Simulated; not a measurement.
# VO2Li, PBE +U with spin-orbit coupling: a self-consistent calculation at fixed positions

Program: an electronic-structure code (development build), plane waves with its own PAW datasets. The cell is strained, with displaced atoms. It was generated, and needn't be a real material.

## Input

Lengths are in Å, energies in eV and positions fractional. Keys for the starting density, mixing and convergence are left out.

```yaml
crystal:
  lattice:
    - [2.908925, 0.010341, -0.096876]
    - [-1.445507, 2.445818, 0.00796]
    - [-1.619618, 0.730702, 4.985487]
  atoms:
    - { symbol: V, position: [0.507394, 0.507953, 0.494116], spin: 2, spin_axis: [-0.31949, -0.40612, 0.85615] }
    - { symbol: O, position: [0.251225, 0.744225, 0.736106] }
    - { symbol: O, position: [0.7586, 0.232495, 0.268778] }
    - { symbol: Li, position: [0.991439, 0.999769, 0.994256] }
kpoints:
  mp_grid: { grid: [7, 7, 4], shift: [0.5, 0.0, 0.5] }
magnetization:
  noncollinear: true
  spin_orbit: true
scf:
  occupations: { method: fermi_dirac }
hamiltonian:
  pseudopotentials: { kind: paw_fr }
  xc: pbe
  hubbard:
    projectors: all-electron-ortho-atomic
    sites: [{ species: V, l: d, u_eff: 6.77 }]
basis:
  ecutwfc: 420
```

## Result

- Free energy: -4251.7442 eV per cell, -1062.9360 eV per atom (its zero depends on the PAW datasets)
- Energy extrapolated to zero smearing: -4251.7442 eV per cell
- Valence electrons: 28
- k-points at the start of the run: 196
- Spin: spinor wavefunctions
- Total spin moment of the cell: about (-0.6, -1.9, -0.2) μB

Electrons near each atom are the smooth valence density's integral over a sphere (radii in Å: V 1.40, O 0.95, Li 1.40). The spheres may overlap, only waves up to 11 Å⁻¹ are summed, and the values aren't ionic charges. The spin moments are the program's own, under a smooth weight round each atom that overlaps its neighbours', so an atom can show some of a neighbour's spin and they needn't add up to the total.

| Atom | Electrons | Spin moment (x, y, z), μB |
|---|---|---|
| V 1 | 12.90 | -0.47, -1.66, -0.19 |
| O 2 | 5.80 | -0.06, -0.20, -0.02 |
| O 3 | 5.83 | -0.07, -0.24, -0.03 |
| Li 4 | 3.42 | 0.00, -0.01, 0.00 |

Eigenvalues of the Hubbard occupation matrices (spin and orbital together):

- V 1 3d: 0.06 0.07 0.08 0.11 0.19 0.22 0.24 0.27 0.99 0.99

Long-wave Fourier components of the smooth valence density, as its integral over the cell times exp(-iG·r), in electrons:

| h k l | d, Å | Re | Im |
|---|---|---|---|
| 0 0 1 | 4.940 | -9.33 | -0.27 |
| 1 -1 -1 | 2.474 | -4.98 | 0.23 |
| 0 0 2 | 2.470 | 1.18 | 0.90 |
| 1 0 0 | 2.440 | -5.11 | 0.42 |
| 0 1 0 | 2.430 | -4.94 | 0.36 |
| 1 0 -1 | 2.428 | 0.92 | -0.43 |
| 1 -1 0 | 2.333 | 1.00 | 0.89 |
| 0 1 1 | 2.304 | 0.99 | -0.45 |
| 1 -1 -2 | 2.108 | 14.1 | -0.93 |
| 0 1 -1 | 2.075 | 13.8 | 0.00 |
| 1 0 1 | 2.007 | 13.3 | -0.20 |
| 1 0 -2 | 1.987 | -3.12 | 0.66 |
| 1 -1 1 | 1.870 | -2.98 | -0.19 |
| 0 1 2 | 1.859 | -2.93 | 0.03 |

This state isn't known to be the ground state.
